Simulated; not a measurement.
# Se2Ni2Tl, HSE06: a self-consistent calculation at fixed positions

Program: an electronic-structure code (development build), plane waves with its own PAW datasets. The cell is a crystal's, with a point defect. It was generated, and needn't be a real material.

## Input

Lengths are in Å, energies in eV and positions fractional. Keys for the starting density, mixing and convergence are left out.

```yaml
crystal:
  lattice:
    - [0.000122, 3.846848, -0.000342]
    - [3.847228, 0.000122, 0.000109]
    - [1.923486, 1.924079, -6.671929]
  atoms:
    - { symbol: Se, position: [0.736291, 0.220973, 0.49663] }
    - { symbol: Ni, position: [0.271575, 0.76405, 0.493604] }
    - { symbol: Se, position: [0.349513, 0.389132, 0.260719] }
    - { symbol: Ni, position: [0.61111, 0.618755, 0.744584] }
    - { symbol: Tl, position: [0.014965, 0.983738, 0.001405] }
kpoints:
  mp_grid: { grid: [3, 3, 2], shift: [0, 0, 0] }
magnetization:
  spin_polarized: false
scf:
  occupations: { method: fermi_dirac }
hamiltonian:
  pseudopotentials: { kind: paw }
  xc: hse06
basis:
  ecutwfc: 420
```

## Result

The hybrid ran on the mesh above. Its free energy and density were then corrected to a 5×5×3 mesh, by adding the change that a PBE run showed between the two meshes.

- Free energy: -34061.8191 eV per cell, -6812.3638 eV per atom (its zero depends on the PAW datasets)
- Valence electrons: 81
- k-points at the start of the run: 10
- Spin: not polarised

Electrons near each atom are the smooth valence density's integral over a sphere (radii in Å: Se 1.40, Ni 1.38, Tl 1.40). The spheres may overlap, only waves up to 11 Å⁻¹ are summed, and the values aren't ionic charges.

| Atom | Electrons |
|---|---|
| Se 1 | 15.10 |
| Ni 2 | 17.67 |
| Se 3 | 15.12 |
| Ni 4 | 17.42 |
| Tl 5 | 11.21 |

Long-wave Fourier components of the smooth valence density, as the integral over the cell of the density times exp(-iG·r), in electrons:

| h k l | d, Å | Re | Im |
|---|---|---|---|
| 0 0 1 | 6.672 | -21.8 | 1.29 |
| 0 1 0 | 3.697 | -8.42 | 6.13 |
| 0 1 1 | 3.697 | -11.7 | -3.71 |
| 1 0 1 | 3.696 | -7.46 | -2.03 |
| 1 0 0 | 3.696 | -13.3 | -3.76 |
| 0 0 2 | 3.336 | 7.63 | 1.96 |
| 1 0 2 | 2.910 | 22.8 | -3.89 |
| 0 1 -1 | 2.910 | 20.1 | -0.36 |
| 0 1 2 | 2.910 | 28.6 | 0.97 |
| 1 0 -1 | 2.909 | 27.8 | 6.48 |
| 1 1 1 | 2.720 | 6.63 | 1.64 |
| 1 -1 0 | 2.720 | 5.76 | 3.53 |
| 1 1 2 | 2.519 | 24.0 | 3.76 |
| 1 -1 1 | 2.519 | 28.1 | 1.12 |

This state isn't known to be the ground state. Spin polarisation was switched off, and a magnetic state may lie much lower.
